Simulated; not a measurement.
# Fe2Na2As2, PBE: a self-consistent calculation at fixed positions

Program: an electronic-structure code (development build), plane waves with its own PAW datasets. The cell is a known structure type with other elements put in, then strained and with its atoms displaced. It was generated, and needn't be a real material.

## Input

Lengths are in Å, energies in eV and positions fractional. Keys for the starting density, mixing and convergence are left out.

```yaml
crystal:
  lattice:
    - [4.131105, 0.024868, -0.002171]
    - [0.024868, 4.191988, -0.024616]
    - [-0.003505, -0.039736, 6.789496]
  atoms:
    - { symbol: Fe, position: [0.998829, 0.008709, 0.001483] }
    - { symbol: Fe, position: [0.503798, 0.484959, 0.000267] }
    - { symbol: Na, position: [0.485918, 0.995078, 0.652498] }
    - { symbol: Na, position: [0.005201, 0.502318, 0.348539] }
    - { symbol: As, position: [0.505715, 0.995565, 0.226117] }
    - { symbol: As, position: [0.988847, 0.508562, 0.779561] }
kpoints:
  mp_grid: { grid: [4, 4, 3], shift: [0.5, 0.0, 0.0] }
magnetization:
  spin_polarized: false
scf:
  occupations: { method: cold, width: 0.0412 }
  lower_state_search: "off"
hamiltonian:
  pseudopotentials: { kind: paw }
  xc: pbe
basis:
  ecutwfc: 420
```

## Result

- Free energy: -21646.4256 eV per cell, -3607.7376 eV per atom (its zero depends on the PAW datasets)
- Energy extrapolated to zero smearing: -21646.4252 eV per cell
- Valence electrons: 80
- k-points at the start of the run: 24
- Spin: not polarised

Electrons near each atom are the smooth valence density's integral over a sphere (radii in Å: Fe 1.40, Na 1.40, As 1.40). The spheres may overlap, only waves up to 11 Å⁻¹ are summed, and the values aren't ionic charges.

| Atom | Electrons |
|---|---|
| Fe 1 | 15.46 |
| Fe 2 | 15.46 |
| Na 3 | 8.34 |
| Na 4 | 8.34 |
| As 5 | 14.08 |
| As 6 | 14.10 |

Long-wave Fourier components of the smooth valence density, as its integral over the cell times exp(-iG·r), in electrons:

| h k l | d, Å | Re | Im |
|---|---|---|---|
| 0 0 1 | 6.789 | 24.8 | -0.22 |
| 0 1 0 | 4.191 | 0.05 | -0.67 |
| 1 0 0 | 4.131 | 0.01 | 0.79 |
| 0 1 -1 | 3.585 | 0.07 | 8.61 |
| 0 1 1 | 3.548 | -0.70 | -12.3 |
| 1 0 -1 | 3.530 | 0.38 | -9.11 |
| 1 0 1 | 3.527 | 0.29 | 11.3 |
| 0 0 2 | 3.395 | -0.87 | 0.50 |
| 1 1 0 | 2.960 | -10.5 | -0.29 |
| 1 -1 0 | 2.925 | -10.4 | -1.49 |
| 1 1 -1 | 2.722 | 24.7 | 0.55 |
| 1 1 1 | 2.704 | 26.7 | 0.44 |
| 1 -1 1 | 2.693 | 27.7 | -0.61 |
| 1 -1 -1 | 2.679 | 23.4 | -0.56 |

This state isn't known to be the ground state.
